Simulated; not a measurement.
# Pt4ReAsMn, a composed functional: a self-consistent calculation at fixed positions

Program: an electronic-structure code (development build), plane waves with its own PAW datasets. The cell is a crystal's, with a point defect. It was generated, and needn't be a real material.

## Input

Lengths are in Å, energies in eV and positions fractional. Keys for the starting density, mixing and convergence are left out.

```yaml
crystal:
  lattice:
    - [3.962214, -0.038608, -0.057834]
    - [-0.038608, 4.017249, 0.002803]
    - [-0.104343, 0.005058, 7.260553]
  atoms:
    - { symbol: Pt, position: [0.020881, 0.528356, 0.283999] }
    - { symbol: Pt, position: [0.511187, 0.999303, 0.279771] }
    - { symbol: Pt, position: [0.001327, 0.508122, 0.726582] }
    - { symbol: Re, position: [0.498196, 0.990412, 0.71143] }
    - { symbol: Pt, position: [0.002944, 0.987508, 0.002047] }
    - { symbol: As, position: [0.016434, 0.008875, 0.498764] }
    - { symbol: Mn, position: [0.477424, 0.478969, 0.008969] }
kpoints:
  mp_grid: { grid: [5, 5, 3], shift: [0.0, 0.0, 0.0] }
magnetization:
  spin_polarized: false
scf:
  occupations: { method: fermi_dirac, width: 0.0175 }
  lower_state_search: "off"
hamiltonian:
  pseudopotentials: { kind: paw }
  xc: { exchange: { rpw86: 0.11, slater: 0.89 }, correlation: pbe }
basis:
  ecutwfc: 420
```

## Result

- Free energy: -67957.3192 eV per cell, -9708.1885 eV per atom (its zero depends on the PAW datasets)
- Energy extrapolated to zero smearing: -67957.3165 eV per cell
- Valence electrons: 117
- k-points at the start of the run: 38
- Spin: not polarised

Electrons near each atom are the smooth valence density's integral over a sphere (radii in Å: Pt 1.40, Re 1.40, As 1.40, Mn 1.40). The spheres may overlap, only waves up to 11 Å⁻¹ are summed, and the values aren't ionic charges.

| Atom | Electrons |
|---|---|
| Pt 1 | 16.99 |
| Pt 2 | 17.01 |
| Pt 3 | 17.01 |
| Re 4 | 13.49 |
| Pt 5 | 16.90 |
| As 6 | 14.66 |
| Mn 7 | 14.29 |

Long-wave Fourier components of the smooth valence density, as its integral over the cell times exp(-iG·r), in electrons:

| h k l | d, Å | Re | Im |
|---|---|---|---|
| 0 0 1 | 7.258 | 4.40 | -4.00 |
| 0 1 0 | 4.017 | 10.4 | 2.57 |
| 1 0 0 | 3.960 | 15.7 | -4.18 |
| 0 0 2 | 3.629 | -8.64 | 0.20 |
| 1 0 -1 | 3.520 | -8.95 | -3.95 |
| 0 1 1 | 3.516 | -9.06 | -3.42 |
| 0 1 -1 | 3.513 | -10.9 | 2.18 |
| 1 0 1 | 3.435 | -10.1 | 2.99 |
| 1 -1 0 | 2.848 | -8.53 | -1.16 |
| 1 1 0 | 2.793 | -8.16 | 5.55 |
| 1 0 -2 | 2.715 | 6.78 | -3.72 |
| 0 1 2 | 2.694 | 11.5 | -3.54 |
| 0 1 -2 | 2.692 | 12.4 | -3.44 |
| 1 -1 -1 | 2.671 | 16.3 | -2.12 |

This state isn't known to be the ground state.
